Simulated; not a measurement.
# C3OH5, r2SCAN0: a self-consistent calculation at fixed positions

Program: an electronic-structure code (development build), plane waves with its own PAW datasets. The system is an isolated atom, molecule or cluster in a periodic box.

## Input

Lengths are in Å, energies in eV and positions fractional. Keys for the starting density, mixing and convergence are left out.

```yaml
crystal:
  lattice:
    - [10.91145, 0.0, 0.0]
    - [0.0, 14.004493, 0.0]
    - [0.0, 0.0, 11.451495]
  atoms:
    - { symbol: C, position: [0.531999452, 0.615235986, 0.541738529] }
    - { symbol: O, position: [0.579644102, 0.523729515, 0.569649375] }
    - { symbol: C, position: [0.519287405, 0.456531716, 0.498634624] }
    - { symbol: C, position: [0.467310019, 0.379535141, 0.547679522], spin: 1.0 }
    - { symbol: H, position: [0.579849424, 0.668558296, 0.593180045] }
    - { symbol: H, position: [0.550687398, 0.628615666, 0.44563359] }
    - { symbol: H, position: [0.438475085, 0.615202009, 0.554955141] }
    - { symbol: H, position: [0.512101344, 0.468961095, 0.406819955] }
    - { symbol: H, position: [0.420150576, 0.331441704, 0.494283331] }
kpoints:
  mp_grid: { grid: [1, 1, 1], shift: [0, 0, 0] }
magnetization:
  spin_polarized: true
scf:
  occupations: { method: fermi_dirac }
hamiltonian:
  pseudopotentials: { kind: paw }
  xc: r2scan0
basis:
  ecutwfc: 500
```

## Result

- Free energy: -1398.5010 eV per cell, -155.3890 eV per atom (its zero depends on the PAW datasets)
- Valence electrons: 23
- k-points at the start of the run: 1
- Spin: collinear
- Total spin moment of the cell: about 1.0 μB

Electrons near each atom are the smooth valence density's integral over a sphere (radii in Å: C 1.06, O 0.95, H 0.66). The spheres may overlap, only waves up to 11 Å⁻¹ are summed, and the values aren't ionic charges. The spin moments are the program's own, from other spheres that don't overlap.

| Atom | Electrons | Spin moment, μB |
|---|---|---|
| C 1 | 4.80 | 0.00 |
| O 2 | 5.99 | 0.01 |
| C 3 | 4.77 | -0.03 |
| C 4 | 4.19 | 0.19 |
| H 5 | 0.89 | 0.00 |
| H 6 | 0.84 | 0.00 |
| H 7 | 0.97 | 0.00 |
| H 8 | 0.90 | 0.02 |
| H 9 | 0.92 | 0.01 |

Long-wave Fourier components of the smooth valence density, as its integral over the cell times exp(-iG·r), in electrons:

| h k l | d, Å | Re | Im |
|---|---|---|---|
| 0 1 0 | 14.005 | -18.7 | 0.82 |
| 0 0 1 | 11.451 | -20.9 | 4.70 |
| 1 0 0 | 10.911 | -20.9 | 3.36 |
| 0 1 1 | 8.865 | 16.3 | -4.42 |
| 0 1 -1 | 8.865 | 17.8 | 3.21 |
| 1 1 0 | 8.607 | 15.0 | -3.91 |
| 1 -1 0 | 8.607 | 19.0 | -2.59 |
| 1 0 1 | 7.900 | 17.8 | -7.04 |
| 1 0 -1 | 7.900 | 20.2 | 1.18 |
| 0 2 0 | 7.002 | 9.20 | -1.18 |
| 1 1 1 | 6.880 | -11.9 | 6.14 |
| 1 1 -1 | 6.880 | -15.4 | 0.54 |
| 1 -1 1 | 6.880 | -16.8 | 6.21 |
| 1 -1 -1 | 6.880 | -17.7 | -1.43 |

This state isn't known to be the ground state.
